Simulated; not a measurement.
# Fe2Ge2Pr, PBE: a self-consistent calculation at fixed positions

Program: an electronic-structure code (development build), plane waves with its own PAW datasets. The cell is a crystal's, with a point defect. It was generated, and needn't be a real material.

## Input

Lengths are in Å, energies in eV and positions fractional. Keys for the starting density, mixing and convergence are left out.

```yaml
crystal:
  lattice:
    - [0.015188, 4.077303, -0.053016]
    - [4.078352, 0.015188, -0.014492]
    - [2.065424, 2.114487, -5.310836]
  atoms:
    - { symbol: Fe, position: [0.769411, 0.23272, 0.527553] }
    - { symbol: Ge, position: [0.260337, 0.709655, 0.473175] }
    - { symbol: Ge, position: [0.355006, 0.306453, 0.208477] }
    - { symbol: Fe, position: [0.601133, 0.587143, 0.761849] }
    - { symbol: Pr, position: [0.949083, 0.982286, 0.006569] }
kpoints:
  mp_grid: { grid: [5, 5, 4], shift: [0.5, 0.0, 0.0] }
magnetization:
  spin_polarized: false
scf:
  occupations: { method: fermi_dirac }
  lower_state_search: "off"
hamiltonian:
  pseudopotentials: { kind: paw }
  xc: pbe
basis:
  ecutwfc: 420
```

## Result

- Free energy: -24485.2984 eV per cell, -4897.0597 eV per atom (its zero depends on the PAW datasets)
- Energy extrapolated to zero smearing: -24485.0439 eV per cell
- Valence electrons: 73
- k-points at the start of the run: 51
- Spin: not polarised

Electrons near each atom are the smooth valence density's integral over a sphere (radii in Å: Fe 1.40, Ge 1.40, Pr 1.40). The spheres may overlap, only waves up to 11 Å⁻¹ are summed, and the values aren't ionic charges.

| Atom | Electrons |
|---|---|
| Fe 1 | 15.69 |
| Ge 2 | 13.15 |
| Ge 3 | 13.36 |
| Fe 4 | 15.88 |
| Pr 5 | 10.45 |

Long-wave Fourier components of the smooth valence density, as the integral over the cell of the density times exp(-iG·r), in electrons:

| h k l | d, Å | Re | Im |
|---|---|---|---|
| 0 0 1 | 5.276 | -12.2 | 2.47 |
| 1 0 1 | 3.836 | -16.2 | -4.97 |
| 0 1 1 | 3.813 | -5.65 | -6.06 |
| 0 1 0 | 3.795 | -8.73 | -5.01 |
| 1 0 0 | 3.770 | -9.15 | 3.31 |
| 1 1 1 | 2.894 | 2.07 | 11.2 |
| 1 -1 0 | 2.873 | 5.34 | 2.81 |
| 1 0 2 | 2.698 | 20.7 | 3.31 |
| 0 1 2 | 2.673 | 3.74 | -0.67 |
| 0 1 -1 | 2.654 | 14.5 | 6.15 |
| 0 0 2 | 2.638 | 4.62 | -3.89 |
| 1 0 -1 | 2.629 | 17.7 | 1.59 |
| 1 1 2 | 2.562 | 26.6 | 8.06 |
| 1 -1 1 | 2.537 | 23.5 | -3.25 |

This state isn't known to be the ground state. Spin polarisation was switched off, and a magnetic state may lie much lower.
